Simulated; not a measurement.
# Co4Se8, r2SCAN: a self-consistent calculation at fixed positions

Program: an electronic-structure code (development build), plane waves with its own PAW datasets. The cell is strained, with displaced atoms. It was generated, and needn't be a real material.

## Input

Lengths are in Å, energies in eV and positions fractional. Keys for the starting density, mixing and convergence are left out.

```yaml
crystal:
  lattice:
    - [5.931992, -0.008748, 0.005386]
    - [-0.008748, 5.947141, 0.000782]
    - [0.005386, 0.000782, 5.932169]
  atoms:
    - { symbol: Co, position: [0.991881, 0.965477, 0.971809] }
    - { symbol: Co, position: [0.475989, 0.982629, 0.506244] }
    - { symbol: Co, position: [0.516553, 0.482409, 0.007727] }
    - { symbol: Co, position: [0.029174, 0.528391, 0.496262] }
    - { symbol: Se, position: [0.373228, 0.372082, 0.384012] }
    - { symbol: Se, position: [0.131076, 0.628092, 0.860918] }
    - { symbol: Se, position: [0.880435, 0.131472, 0.657637] }
    - { symbol: Se, position: [0.600728, 0.878847, 0.12] }
    - { symbol: Se, position: [0.624278, 0.599086, 0.606396] }
    - { symbol: Se, position: [0.901402, 0.378706, 0.103992] }
    - { symbol: Se, position: [0.110268, 0.885028, 0.377093] }
    - { symbol: Se, position: [0.396494, 0.11307, 0.865346] }
kpoints:
  mp_grid: { grid: [3, 3, 3], shift: [0.5, 0.0, 0.0] }
magnetization:
  spin_polarized: false
scf:
  occupations: { method: fermi_dirac }
  lower_state_search: "off"
hamiltonian:
  pseudopotentials: { kind: paw }
  xc: r2scan
basis:
  ecutwfc: 500
```

## Result

- Free energy: -64352.8427 eV per cell, -5362.7369 eV per atom (its zero depends on the PAW datasets)
- Energy extrapolated to zero smearing: -64352.6850 eV per cell
- Valence electrons: 196
- k-points at the start of the run: 14
- Spin: not polarised

Electrons near each atom are the smooth valence density's integral over a sphere (radii in Å: Co 1.39, Se 1.40). The spheres may overlap, only waves up to 11 Å⁻¹ are summed, and the values aren't ionic charges.

| Atom | Electrons |
|---|---|
| Co 1 | 16.94 |
| Co 2 | 16.80 |
| Co 3 | 16.70 |
| Co 4 | 16.88 |
| Se 5 | 15.14 |
| Se 6 | 15.17 |
| Se 7 | 15.10 |
| Se 8 | 15.09 |
| Se 9 | 15.10 |
| Se 10 | 15.06 |
| Se 11 | 15.14 |
| Se 12 | 15.15 |

Long-wave Fourier components of the smooth valence density, as the integral over the cell of the density times exp(-iG·r), in electrons:

| h k l | d, Å | Re | Im |
|---|---|---|---|
| 0 1 0 | 5.947 | -0.27 | 4.09 |
| 0 0 1 | 5.932 | 0.20 | 6.74 |
| 1 0 0 | 5.932 | -0.23 | -4.66 |
| 1 -1 0 | 4.206 | -3.58 | -5.81 |
| 0 1 1 | 4.200 | 4.93 | 1.11 |
| 0 1 -1 | 4.199 | 0.43 | -6.63 |
| 1 0 1 | 4.198 | -0.93 | 11.5 |
| 1 1 0 | 4.194 | 1.14 | 4.23 |
| 1 0 -1 | 4.191 | 3.16 | 4.71 |
| 1 -1 1 | 3.433 | 14.9 | -1.69 |
| 1 -1 -1 | 3.429 | 13.3 | 3.90 |
| 1 1 1 | 3.427 | 16.1 | 6.07 |
| 1 1 -1 | 3.422 | 20.0 | -4.95 |
| 0 2 0 | 2.974 | 53.4 | 6.96 |

This state isn't known to be the ground state. Spin polarisation was switched off, and a magnetic state may lie much lower.
